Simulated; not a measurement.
# O8Nb2Na4, r2SCAN: a self-consistent calculation at fixed positions

Program: an electronic-structure code (development build), plane waves with its own PAW datasets. The cell is a known structure type with other elements put in, at an estimated volume. It was generated, and needn't be a real material.

## Input

Lengths are in Å, energies in eV and positions fractional. Keys for the starting density, mixing and convergence are left out.

```yaml
crystal:
  lattice:
    - [0.0, 4.584929, 4.584929]
    - [4.584929, 0.0, 4.584929]
    - [4.584929, 4.584929, 0.0]
  atoms:
    - { symbol: O, position: [0.26271, 0.26271, 0.26271] }
    - { symbol: O, position: [0.28813, 0.73729, 0.73729] }
    - { symbol: O, position: [0.26271, 0.26271, 0.71187] }
    - { symbol: O, position: [0.73729, 0.28813, 0.73729] }
    - { symbol: O, position: [0.71187, 0.26271, 0.26271] }
    - { symbol: O, position: [0.73729, 0.73729, 0.73729] }
    - { symbol: O, position: [0.26271, 0.71187, 0.26271] }
    - { symbol: O, position: [0.73729, 0.73729, 0.28813] }
    - { symbol: Nb, position: [0.375, 0.375, 0.375] }
    - { symbol: Nb, position: [0.625, 0.625, 0.625] }
    - { symbol: Na, position: [0.0, 0.0, 0.0] }
    - { symbol: Na, position: [0.5, 0.0, 0.0] }
    - { symbol: Na, position: [0.0, 0.0, 0.5] }
    - { symbol: Na, position: [0.0, 0.5, 0.0] }
kpoints:
  mp_grid: { grid: [4, 4, 4], shift: [0.0, 0.0, 0.0] }
magnetization:
  spin_polarized: false
scf:
  occupations: { method: methfessel_paxton, width: 0.0192 }
  lower_state_search: "off"
hamiltonian:
  pseudopotentials: { kind: paw }
  xc: r2scan
basis:
  ecutwfc: 500
```

## Result

- Free energy: -19638.1846 eV per cell, -1402.7275 eV per atom (its zero depends on the PAW datasets)
- Energy extrapolated to zero smearing: -19638.1839 eV per cell
- Valence electrons: 110
- k-points at the start of the run: 8
- Spin: not polarised

Electrons near each atom are the smooth valence density's integral over a sphere (radii in Å: O 0.95, Nb 1.40, Na 1.40). The spheres may overlap, only waves up to 11 Å⁻¹ are summed, and the values aren't ionic charges.

| Atom | Electrons |
|---|---|
| O 1 | 5.75 |
| O 2 | 5.75 |
| O 3 | 5.75 |
| O 4 | 5.75 |
| O 5 | 5.75 |
| O 6 | 5.75 |
| O 7 | 5.75 |
| O 8 | 5.75 |
| Nb 9 | 13.23 |
| Nb 10 | 13.23 |
| Na 11 | 8.37 |
| Na 12 | 8.37 |
| Na 13 | 8.37 |
| Na 14 | 8.37 |

Long-wave Fourier components of the smooth valence density, as its integral over the cell times exp(-iG·r), in electrons:

| h k l | d, Å | Re | Im |
|---|---|---|---|
| 0 0 1 | 5.294 | -3.65 | 0.00 |
| 0 1 0 | 5.294 | -3.65 | 0.00 |
| 1 0 0 | 5.294 | -3.65 | 0.00 |
| 1 1 1 | 5.294 | 3.65 | 0.00 |
| 0 1 -1 | 3.242 | 15.3 | 0.00 |
| 1 0 -1 | 3.242 | 15.3 | 0.00 |
| 1 1 2 | 3.242 | -15.3 | 0.00 |
| 1 -1 0 | 3.242 | 15.3 | 0.00 |
| 1 2 1 | 3.242 | -15.3 | 0.00 |
| 2 1 1 | 3.242 | -15.3 | 0.00 |
| 0 1 2 | 2.765 | 23.1 | 0.00 |
| 0 2 1 | 2.765 | 23.1 | 0.00 |
| 1 0 2 | 2.765 | 23.1 | 0.00 |
| 1 1 -1 | 2.765 | -23.1 | 0.00 |

This state isn't known to be the ground state.
